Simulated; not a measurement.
# Li2Ta2O6, a composed functional: a self-consistent calculation at fixed positions

Program: an electronic-structure code (development build), plane waves with its own PAW datasets. The cell is disordered. It was generated, and needn't be a real material.

## Input

Lengths are in Å, energies in eV and positions fractional. Keys for the starting density, mixing and convergence are left out.

```yaml
crystal:
  lattice:
    - [5.236554, -0.57981, -0.358863]
    - [-0.643975, 4.348977, -0.425382]
    - [-0.282237, 1.535795, 5.05843]
  atoms:
    - { symbol: Li, position: [0.925029, 0.651299, 0.929799] }
    - { symbol: Li, position: [0.768867, 0.395551, 0.365655] }
    - { symbol: Ta, position: [0.111044, 0.0584, 0.277788] }
    - { symbol: Ta, position: [0.601387, 0.085572, 0.83837] }
    - { symbol: O, position: [0.206156, 0.266425, 0.675285] }
    - { symbol: O, position: [0.759705, 0.781896, 0.544699] }
    - { symbol: O, position: [0.576405, 0.768166, 0.248679] }
    - { symbol: O, position: [0.217691, 0.743429, 0.682432] }
    - { symbol: O, position: [0.19761, 0.581147, 0.286866] }
    - { symbol: O, position: [0.455573, 0.51409, 0.510874] }
kpoints:
  mp_grid: { grid: [4, 4, 4], shift: [0.0, 0.5, 0.5] }
magnetization:
  spin_polarized: false
scf:
  occupations: { method: fermi_dirac, width: 0.0404 }
  lower_state_search: "off"
hamiltonian:
  pseudopotentials: { kind: paw }
  xc: { exchange: r2scan, correlation: pbe }
basis:
  ecutwfc: 500
```

## Result

- Free energy: -23685.8510 eV per cell, -2368.5851 eV per atom (its zero depends on the PAW datasets)
- Energy extrapolated to zero smearing: -23685.8376 eV per cell
- Valence electrons: 68
- k-points at the start of the run: 32
- Spin: not polarised

Electrons near each atom are the smooth valence density's integral over a sphere (radii in Å: Li 1.40, Ta 1.40, O 0.95). The spheres may overlap, only waves up to 11 Å⁻¹ are summed, and the values aren't ionic charges.

| Atom | Electrons |
|---|---|
| Li 1 | 3.15 |
| Li 2 | 3.09 |
| Ta 3 | 10.68 |
| Ta 4 | 10.66 |
| O 5 | 5.47 |
| O 6 | 5.55 |
| O 7 | 5.55 |
| O 8 | 5.50 |
| O 9 | 5.63 |
| O 10 | 5.54 |

Long-wave Fourier components of the smooth valence density, as its integral over the cell times exp(-iG·r), in electrons:

| h k l | d, Å | Re | Im |
|---|---|---|---|
| 0 0 1 | 5.157 | -12.2 | -1.04 |
| 1 0 0 | 5.090 | -3.05 | -6.24 |
| 0 1 0 | 4.218 | 3.95 | 6.14 |
| 1 0 -1 | 3.830 | 2.73 | 11.2 |
| 1 -1 0 | 3.675 | 4.79 | 6.02 |
| 0 1 1 | 3.580 | 11.7 | -2.44 |
| 1 0 1 | 3.445 | -2.09 | -0.99 |
| 1 -1 -1 | 3.374 | -15.6 | 5.63 |
| 0 1 -1 | 3.020 | 2.46 | -6.14 |
| 1 1 0 | 2.941 | -1.55 | 2.57 |
| 1 -1 1 | 2.717 | -7.21 | -9.42 |
| 1 1 1 | 2.622 | -13.9 | -2.47 |
| 0 0 2 | 2.578 | -11.7 | 2.31 |
| 2 0 0 | 2.545 | -6.43 | -14.9 |

This state isn't known to be the ground state.
